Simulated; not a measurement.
# Ni3O2, PBE0: a self-consistent calculation at fixed positions

Program: an electronic-structure code (development build), plane waves with its own PAW datasets. The cell is a known structure type with other elements put in, then strained and with its atoms displaced. It was generated, and needn't be a real material.

## Input

Lengths are in Å, energies in eV and positions fractional. Keys for the starting density, mixing and convergence are left out.

```yaml
crystal:
  lattice:
    - [2.70537, -0.023051, -0.014404]
    - [-1.399023, 0.779014, 7.238839]
    - [1.372648, -2.20393, -0.018734]
  atoms:
    - { symbol: Ni, position: [0.23663, 0.63817, 0.214994], spin: 2.0 }
    - { symbol: Ni, position: [0.819961, 0.354898, 0.756626], spin: 2.0 }
    - { symbol: O, position: [0.366919, 0.127083, 0.389016] }
    - { symbol: O, position: [0.657146, 0.87299, 0.593797] }
    - { symbol: Ni, position: [0.01441, 0.004585, 0.995191], spin: 2.0 }
kpoints:
  mp_grid: { grid: [8, 3, 8], shift: [0, 0, 0] }
magnetization:
  spin_polarized: true
scf:
  occupations: { method: fermi_dirac }
hamiltonian:
  pseudopotentials: { kind: paw }
  xc: pbe0
basis:
  ecutwfc: 420
```

## Result

- Free energy: -18644.3280 eV per cell, -3728.8656 eV per atom (its zero depends on the PAW datasets)
- Energy extrapolated to zero smearing: -18644.3257 eV per cell
- Valence electrons: 66
- k-points at the start of the run: 98
- Spin: collinear
- Total spin moment of the cell: about 1.1 μB

Electrons near each atom are the smooth valence density's integral over a sphere (radii in Å: Ni 1.38, O 0.95). The spheres may overlap, only waves up to 11 Å⁻¹ are summed, and the values aren't ionic charges. The spin moments are the program's own, from other spheres that don't overlap.

| Atom | Electrons | Spin moment, μB |
|---|---|---|
| Ni 1 | 17.58 | 1.06 |
| Ni 2 | 17.64 | 1.01 |
| O 3 | 6.04 | -0.05 |
| O 4 | 5.97 | -0.05 |
| Ni 5 | 20.91 | -0.74 |

Long-wave Fourier components of the smooth valence density, as its integral over the cell times exp(-iG·r), in electrons:

| h k l | d, Å | Re | Im |
|---|---|---|---|
| 0 1 0 | 7.227 | 3.42 | -0.95 |
| 0 2 0 | 3.614 | 8.34 | -1.07 |
| 0 3 0 | 2.409 | 27.7 | 0.37 |
| 1 -1 1 | 2.311 | 13.2 | -0.94 |
| 1 0 0 | 2.271 | 13.0 | -1.72 |
| 1 0 1 | 2.262 | -9.69 | 1.17 |
| 1 -1 0 | 2.237 | -8.22 | 3.34 |
| 0 0 1 | 2.179 | 8.64 | 0.32 |
| 0 1 -1 | 2.153 | -8.67 | 0.69 |
| 1 -2 1 | 2.144 | 16.8 | -1.54 |
| 1 1 0 | 2.102 | 17.0 | -2.81 |
| 1 1 1 | 2.034 | 33.8 | -2.39 |
| 0 1 1 | 2.025 | 18.9 | 1.29 |
| 1 -2 0 | 2.024 | 34.0 | -4.98 |

This state isn't known to be the ground state.
